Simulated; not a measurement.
# Rb4Cu2Cl8, PBE: a self-consistent calculation at fixed positions

Program: an electronic-structure code (development build), plane waves with its own PAW datasets. The cell is a slab in vacuum. It was generated, and needn't be a real material.

## Input

Lengths are in Å, energies in eV and positions fractional. Keys for the starting density, mixing and convergence are left out.

```yaml
crystal:
  lattice:
    - [10.940556, 0.0, 0.0]
    - [2.146717, 6.692896, 0.0]
    - [0.0, 0.0, 21.48740477]
  atoms:
    - { symbol: Rb, position: [0.67778, 0.662639, 0.41387433] }
    - { symbol: Rb, position: [0.179336, 0.906239, 0.42385791] }
    - { symbol: Rb, position: [0.993873, 0.474551, 0.53289449] }
    - { symbol: Rb, position: [0.469704, 0.250254, 0.53121012] }
    - { symbol: Cu, position: [0.830738, 0.093506, 0.47571253] }
    - { symbol: Cu, position: [0.644998, 0.672431, 0.59471082] }
    - { symbol: Cl, position: [0.711149, 0.35237, 0.53117184] }
    - { symbol: Cl, position: [0.947872, 0.282134, 0.40528918] }
    - { symbol: Cl, position: [0.922347, 0.819612, 0.42117041] }
    - { symbol: Cl, position: [0.715498, 0.862777, 0.54229057] }
    - { symbol: Cl, position: [0.017653, 0.971356, 0.54070854] }
    - { symbol: Cl, position: [0.432486, 0.790964, 0.51743514] }
    - { symbol: Cl, position: [0.64264, 0.17176, 0.40535871] }
    - { symbol: Cl, position: [0.217851, 0.416976, 0.42408135] }
kpoints:
  mp_grid: { grid: [2, 3, 1], shift: [0.5, 0.5, 0.0] }
magnetization:
  spin_polarized: false
scf:
  occupations: { method: fermi_dirac }
hamiltonian:
  pseudopotentials: { kind: paw }
  xc: pbe
basis:
  ecutwfc: 420
efield:
  axis: 3
  dipole_correction: true
```

## Result

- Free energy: -34970.7948 eV per cell, -2497.9139 eV per atom (its zero depends on the PAW datasets)
- Energy extrapolated to zero smearing: -34970.6574 eV per cell
- Valence electrons: 130
- k-points at the start of the run: 3
- Spin: not polarised

Electrons near each atom are the smooth valence density's integral over a sphere (radii in Å: Rb 1.40, Cu 1.40, Cl 1.28). The spheres may overlap, only waves up to 11 Å⁻¹ are summed, and the values aren't ionic charges.

| Atom | Electrons |
|---|---|
| Rb 1 | 7.45 |
| Rb 2 | 7.48 |
| Rb 3 | 7.46 |
| Rb 4 | 7.46 |
| Cu 5 | 18.50 |
| Cu 6 | 18.34 |
| Cl 7 | 6.27 |
| Cl 8 | 6.15 |
| Cl 9 | 6.21 |
| Cl 10 | 6.32 |
| Cl 11 | 6.19 |
| Cl 12 | 6.16 |
| Cl 13 | 6.15 |
| Cl 14 | 6.12 |

Long-wave Fourier components of the smooth valence density, as its integral over the cell times exp(-iG·r), in electrons:

| h k l | d, Å | Re | Im |
|---|---|---|---|
| 0 0 1 | 21.487 | -118 | -6.07 |
| 0 0 2 | 10.744 | 85.4 | 8.96 |
| 1 0 0 | 10.418 | 4.79 | 42.8 |
| 1 0 1 | 9.374 | -10.2 | -49.9 |
| 1 0 -1 | 9.374 | -0.26 | -26.8 |
| 1 0 2 | 7.479 | 14.7 | 46.3 |
| 1 0 -2 | 7.479 | -2.07 | 7.34 |
| 0 0 3 | 7.162 | -44.4 | -7.33 |
| 0 1 0 | 6.693 | 8.51 | 5.45 |
| 1 1 0 | 6.626 | 8.54 | -6.93 |
| 0 1 1 | 6.390 | -19.5 | -9.90 |
| 0 1 -1 | 6.390 | 0.77 | 3.33 |
| 1 1 1 | 6.332 | 0.05 | -2.98 |
| 1 1 -1 | 6.332 | -18.9 | 11.7 |

This state isn't known to be the ground state.
